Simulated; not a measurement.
# W2Rh5Ga, PBEsol with spin-orbit coupling: a self-consistent calculation at fixed positions

Program: an electronic-structure code (development build), plane waves with its own PAW datasets. The cell is a crystal's, with a point defect. It was generated, and needn't be a real material.

## Input

Lengths are in Å, energies in eV and positions fractional. Keys for the starting density, mixing and convergence are left out.

```yaml
crystal:
  lattice:
    - [5.657035, -0.007996, 0.049011]
    - [-2.835443, 4.792792, -0.008538]
    - [0.039097, 0.014708, 4.564602]
  atoms:
    - { symbol: W, position: [0.324853, 0.668778, 0.285986], spin: 1, spin_axis: [0.00856, 0.00322, 0.99996] }
    - { symbol: W, position: [0.727154, 0.379269, 0.780652], spin: 1, spin_axis: [0.00856, 0.00322, 0.99996] }
    - { symbol: Rh, position: [0.811334, 0.658493, 0.217602], spin: 1, spin_axis: [0.00856, 0.00322, 0.99996] }
    - { symbol: Rh, position: [0.187185, 0.84694, 0.737044], spin: 1, spin_axis: [0.00856, 0.00322, 0.99996] }
    - { symbol: Rh, position: [0.294086, 0.118202, 0.210908], spin: 1, spin_axis: [0.00856, 0.00322, 0.99996] }
    - { symbol: Rh, position: [0.185184, 0.366486, 0.778004], spin: 1, spin_axis: [0.00856, 0.00322, 0.99996] }
    - { symbol: Ga, position: [0.828397, 0.155903, 0.270323] }
    - { symbol: Rh, position: [0.678472, 0.810792, 0.727719], spin: 1, spin_axis: [0.00856, 0.00322, 0.99996] }
kpoints:
  mp_grid: { grid: [4, 4, 4], shift: [0.5, 0.5, 0.0] }
magnetization:
  noncollinear: true
  spin_orbit: true
scf:
  occupations: { method: gaussian, width: 0.1168 }
hamiltonian:
  pseudopotentials: { kind: paw_fr }
  xc: pbesol
basis:
  ecutwfc: 420
```

## Result

- Free energy: -56007.0697 eV per cell, -7000.8837 eV per atom (its zero depends on the PAW datasets)
- Energy extrapolated to zero smearing: -56007.0487 eV per cell
- Valence electrons: 126
- k-points at the start of the run: 64
- Spin: spinor wavefunctions, with every site's spin moment under 0.01 μB

Electrons near each atom are the smooth valence density's integral over a sphere (radii in Å: W 1.40, Rh 1.40, Ga 1.40). The spheres may overlap, only waves up to 11 Å⁻¹ are summed, and the values aren't ionic charges.

| Atom | Electrons |
|---|---|
| W 1 | 12.37 |
| W 2 | 12.41 |
| Rh 3 | 16.48 |
| Rh 4 | 16.45 |
| Rh 5 | 16.34 |
| Rh 6 | 16.37 |
| Ga 7 | 12.23 |
| Rh 8 | 16.42 |

Long-wave Fourier components of the smooth valence density, as its integral over the cell times exp(-iG·r), in electrons:

| h k l | d, Å | Re | Im |
|---|---|---|---|
| 1 -1 0 | 4.877 | 4.95 | -2.86 |
| 1 0 0 | 4.864 | 5.18 | -2.96 |
| 0 1 0 | 4.789 | -0.17 | 9.18 |
| 0 0 1 | 4.564 | 3.77 | 3.34 |
| 1 0 1 | 3.359 | 5.20 | -0.08 |
| 1 -1 1 | 3.352 | -3.45 | -7.92 |
| 0 1 1 | 3.315 | -7.92 | -11.5 |
| 1 -1 -1 | 3.313 | 10.5 | -5.91 |
| 1 0 -1 | 3.299 | -2.69 | -1.62 |
| 0 1 -1 | 3.293 | 2.66 | 0.74 |
| 2 -1 0 | 2.828 | -5.69 | 2.61 |
| 1 -2 0 | 2.784 | -6.38 | -7.98 |
| 1 1 0 | 2.777 | -7.53 | -9.77 |
| 2 -2 0 | 2.438 | -26.7 | 1.47 |

This state isn't known to be the ground state.
